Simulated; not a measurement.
# CuCoP2O7, LDA: a self-consistent calculation at fixed positions

Program: an electronic-structure code (development build), plane waves with its own PAW datasets. The cell is disordered. It was generated, and needn't be a real material.

## Input

Lengths are in Å, energies in eV and positions fractional. Keys for the starting density, mixing and convergence are left out.

```yaml
crystal:
  lattice:
    - [4.696756, -0.439216, -0.29681]
    - [0.409789, 4.910876, 0.356357]
    - [-0.262736, 0.808106, 5.218155]
  atoms:
    - { symbol: Cu, position: [0.082027, 0.838888, 0.823121], spin: 1.0 }
    - { symbol: Co, position: [0.24538, 0.589539, 0.40597], spin: -3.0 }
    - { symbol: P, position: [0.1126, 0.315763, 0.932854] }
    - { symbol: P, position: [0.544743, 0.223524, 0.255304] }
    - { symbol: O, position: [0.807557, 0.918656, 0.149129] }
    - { symbol: O, position: [0.785365, 0.686647, 0.484744] }
    - { symbol: O, position: [0.537459, 0.79809, 0.696153] }
    - { symbol: O, position: [0.924277, 0.241886, 0.521052] }
    - { symbol: O, position: [0.70346, 0.59799, 0.024995] }
    - { symbol: O, position: [0.431465, 0.171997, 0.663556] }
    - { symbol: O, position: [0.13104, 0.054921, 0.325664] }
kpoints:
  mp_grid: { grid: [4, 4, 4], shift: [0.0, 0.0, 0.0] }
magnetization:
  spin_polarized: true
scf:
  occupations: { method: fermi_dirac }
hamiltonian:
  pseudopotentials: { kind: paw }
  xc: lda
basis:
  ecutwfc: 420
```

## Result

- Free energy: -16929.5294 eV per cell, -1539.0481 eV per atom (its zero depends on the PAW datasets)
- Energy extrapolated to zero smearing: -16929.3837 eV per cell
- Valence electrons: 88
- k-points at the start of the run: 36
- Spin: collinear
- Total spin moment of the cell: about -2.4 μB

Electrons near each atom are the smooth valence density's integral over a sphere (radii in Å: Cu 1.40, Co 1.39, P 1.39, O 0.95). The spheres may overlap, only waves up to 11 Å⁻¹ are summed, and the values aren't ionic charges. The spin moments are the program's own, from other spheres that don't overlap.

| Atom | Electrons | Spin moment, μB |
|---|---|---|
| Cu 1 | 18.25 | -0.02 |
| Co 2 | 16.00 | -2.05 |
| P 3 | 4.13 | 0.02 |
| P 4 | 4.27 | 0.02 |
| O 5 | 5.32 | -0.10 |
| O 6 | 5.30 | -0.26 |
| O 7 | 5.27 | 0.06 |
| O 8 | 5.36 | -0.07 |
| O 9 | 5.34 | 0.05 |
| O 10 | 5.34 | -0.03 |
| O 11 | 5.40 | -0.02 |

Long-wave Fourier components of the smooth valence density, as its integral over the cell times exp(-iG·r), in electrons:

| h k l | d, Å | Re | Im |
|---|---|---|---|
| 0 0 1 | 5.118 | -11.1 | 5.03 |
| 0 1 0 | 4.820 | 3.12 | 19.8 |
| 1 0 0 | 4.689 | 14.2 | -11.5 |
| 0 1 1 | 3.969 | 0.79 | 13.9 |
| 1 0 -1 | 3.696 | 1.45 | 5.81 |
| 1 1 0 | 3.384 | 9.92 | 9.77 |
| 1 -1 0 | 3.339 | 5.54 | -4.76 |
| 1 0 1 | 3.260 | 5.92 | 11.6 |
| 0 1 -1 | 3.179 | 15.9 | -5.58 |
| 1 -1 -1 | 3.167 | -6.99 | -12.0 |
| 1 1 1 | 2.908 | 3.46 | 0.37 |
| 1 1 -1 | 2.744 | -0.74 | -4.03 |
| 0 0 2 | 2.559 | -1.03 | 14.3 |
| 1 -1 1 | 2.531 | 22.5 | -15.6 |

This state isn't known to be the ground state.
